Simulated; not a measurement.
# NbNa8P2Cs, PBE: a self-consistent calculation at fixed positions

Program: an electronic-structure code (development build), plane waves with its own PAW datasets. The cell is disordered. It was generated, and needn't be a real material.

## Input

Lengths are in Å, energies in eV and positions fractional. Keys for the starting density, mixing and convergence are left out.

```yaml
crystal:
  lattice:
    - [7.329558, -0.667624, -0.946558]
    - [0.430279, 6.449808, 0.183654]
    - [0.898173, 0.411675, 7.773579]
  atoms:
    - { symbol: Nb, position: [0.871256, 0.087139, 0.487031] }
    - { symbol: Na, position: [0.434857, 0.502722, 0.584248] }
    - { symbol: Na, position: [0.02813, 0.404369, 0.736815] }
    - { symbol: Na, position: [0.207383, 0.857857, 0.726044] }
    - { symbol: Na, position: [0.270497, 0.668126, 0.224171] }
    - { symbol: Na, position: [0.263211, 0.174496, 0.346857] }
    - { symbol: Na, position: [0.378067, 0.31452, 0.965396] }
    - { symbol: Na, position: [0.603305, 0.98104, 0.189582] }
    - { symbol: Na, position: [0.014725, 0.013182, 0.047185] }
    - { symbol: P, position: [0.784076, 0.663364, 0.521313] }
    - { symbol: P, position: [0.654579, 0.196514, 0.752261] }
    - { symbol: Cs, position: [0.810636, 0.494914, 0.13754] }
kpoints:
  mp_grid: { grid: [3, 3, 3], shift: [0.0, 0.5, 0.5] }
magnetization:
  spin_polarized: false
scf:
  occupations: { method: fermi_dirac }
  lower_state_search: "off"
hamiltonian:
  pseudopotentials: { kind: paw }
  xc: pbe
basis:
  ecutwfc: 420
```

## Result

- Free energy: -23621.1123 eV per cell, -1968.4260 eV per atom (its zero depends on the PAW datasets)
- Energy extrapolated to zero smearing: -23620.9721 eV per cell
- Valence electrons: 104
- k-points at the start of the run: 14
- Spin: not polarised

Electrons near each atom are the smooth valence density's integral over a sphere (radii in Å: Nb 1.40, Na 1.40, P 1.39, Cs 1.40). The spheres may overlap, only waves up to 11 Å⁻¹ are summed, and the values aren't ionic charges.

| Atom | Electrons |
|---|---|
| Nb 1 | 10.94 |
| Na 2 | 8.31 |
| Na 3 | 8.31 |
| Na 4 | 8.23 |
| Na 5 | 8.27 |
| Na 6 | 8.33 |
| Na 7 | 8.31 |
| Na 8 | 8.29 |
| Na 9 | 8.28 |
| P 10 | 4.13 |
| P 11 | 4.15 |
| Cs 12 | 6.71 |

Long-wave Fourier components of the smooth valence density, as its integral over the cell times exp(-iG·r), in electrons:

| h k l | d, Å | Re | Im |
|---|---|---|---|
| 0 0 1 | 7.805 | -4.49 | -4.23 |
| 1 0 0 | 7.417 | 5.79 | -8.01 |
| 0 1 0 | 6.439 | 4.92 | -11.9 |
| 1 0 -1 | 5.419 | -4.37 | -10.1 |
| 1 0 1 | 5.335 | 1.57 | 1.10 |
| 0 1 1 | 5.196 | 4.66 | -11.1 |
| 1 -1 0 | 4.927 | 5.75 | 6.32 |
| 1 1 0 | 4.801 | 11.6 | 5.43 |
| 0 1 -1 | 4.766 | -2.92 | 9.25 |
| 1 -1 -1 | 4.320 | -7.37 | -7.32 |
| 1 1 1 | 4.194 | -5.04 | 10.5 |
| 1 -1 1 | 4.027 | 1.29 | -11.9 |
| 1 1 -1 | 3.992 | -6.98 | -4.28 |
| 0 0 2 | 3.902 | -5.16 | -14.9 |

This state isn't known to be the ground state.
